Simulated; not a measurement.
# H4Al2Gd4C, PBE: a self-consistent calculation at fixed positions

Program: an electronic-structure code (development build), plane waves with its own PAW datasets. The cell is a crystal's, with a point defect. It was generated, and needn't be a real material.

## Input

Lengths are in Å, energies in eV and positions fractional. Keys for the starting density, mixing and convergence are left out.

```yaml
crystal:
  lattice:
    - [2.080803, 2.786168, 4.37887]
    - [4.103879, -5.452762, -0.049363]
    - [1.940798, 2.60528, -4.19496]
  atoms:
    - { symbol: H, position: [0.117559, 0.371053, 0.106982] }
    - { symbol: H, position: [0.621117, 0.886964, 0.608796] }
    - { symbol: H, position: [0.384889, 0.111905, 0.398046] }
    - { symbol: H, position: [0.882747, 0.612885, 0.89608] }
    - { symbol: Al, position: [0.999993, 0.017037, 0.993301] }
    - { symbol: Al, position: [0.504006, 0.516041, 0.491238] }
    - { symbol: Gd, position: [0.552533, 0.24254, 0.96203] }
    - { symbol: Gd, position: [0.053202, 0.750071, 0.454612] }
    - { symbol: Gd, position: [0.937943, 0.237415, 0.54543] }
    - { symbol: Gd, position: [0.45839, 0.737585, 0.034662] }
    - { symbol: C, position: [0.015235, 0.482834, 0.03092] }
kpoints:
  mp_grid: { grid: [4, 3, 4], shift: [0.0, 0.0, 0.5] }
magnetization:
  spin_polarized: false
scf:
  occupations: { method: fermi_dirac }
  lower_state_search: "off"
hamiltonian:
  pseudopotentials: { kind: paw }
  xc: pbe
basis:
  ecutwfc: 420
```

## Result

- Free energy: -38688.7849 eV per cell, -3517.1623 eV per atom (its zero depends on the PAW datasets)
- Energy extrapolated to zero smearing: -38687.1949 eV per cell
- Valence electrons: 86
- k-points at the start of the run: 24
- Spin: not polarised

Electrons near each atom are the smooth valence density's integral over a sphere (radii in Å: H 0.66, Al 1.40, Gd 1.40, C 1.06). The spheres may overlap, only waves up to 11 Å⁻¹ are summed, and the values aren't ionic charges.

| Atom | Electrons |
|---|---|
| H 1 | 0.83 |
| H 2 | 0.54 |
| H 3 | 0.54 |
| H 4 | 0.56 |
| Al 5 | 1.97 |
| Al 6 | 1.96 |
| Gd 7 | 15.87 |
| Gd 8 | 15.88 |
| Gd 9 | 15.87 |
| Gd 10 | 15.87 |
| C 11 | 3.81 |

Long-wave Fourier components of the smooth valence density, as its integral over the cell times exp(-iG·r), in electrons:

| h k l | d, Å | Re | Im |
|---|---|---|---|
| 0 1 0 | 6.550 | -2.78 | -0.43 |
| 1 0 0 | 5.286 | 2.79 | 1.50 |
| 0 0 1 | 5.027 | 3.72 | -0.36 |
| 1 -1 0 | 4.670 | -16.9 | 1.83 |
| 0 1 -1 | 4.492 | -16.1 | -2.17 |
| 1 0 -1 | 4.282 | -35.4 | 0.62 |
| 1 1 0 | 3.717 | 13.5 | 0.53 |
| 0 1 1 | 3.623 | 7.24 | 0.74 |
| 1 1 -1 | 3.586 | -5.54 | -1.42 |
| 1 -1 -1 | 3.583 | -0.60 | 1.17 |
| 1 -1 1 | 3.281 | -2.89 | 1.21 |
| 0 2 0 | 3.275 | -40.3 | -4.39 |
| 1 0 1 | 3.224 | -40.0 | -0.77 |
| 1 -2 0 | 3.123 | 2.34 | -3.02 |

This state isn't known to be the ground state.
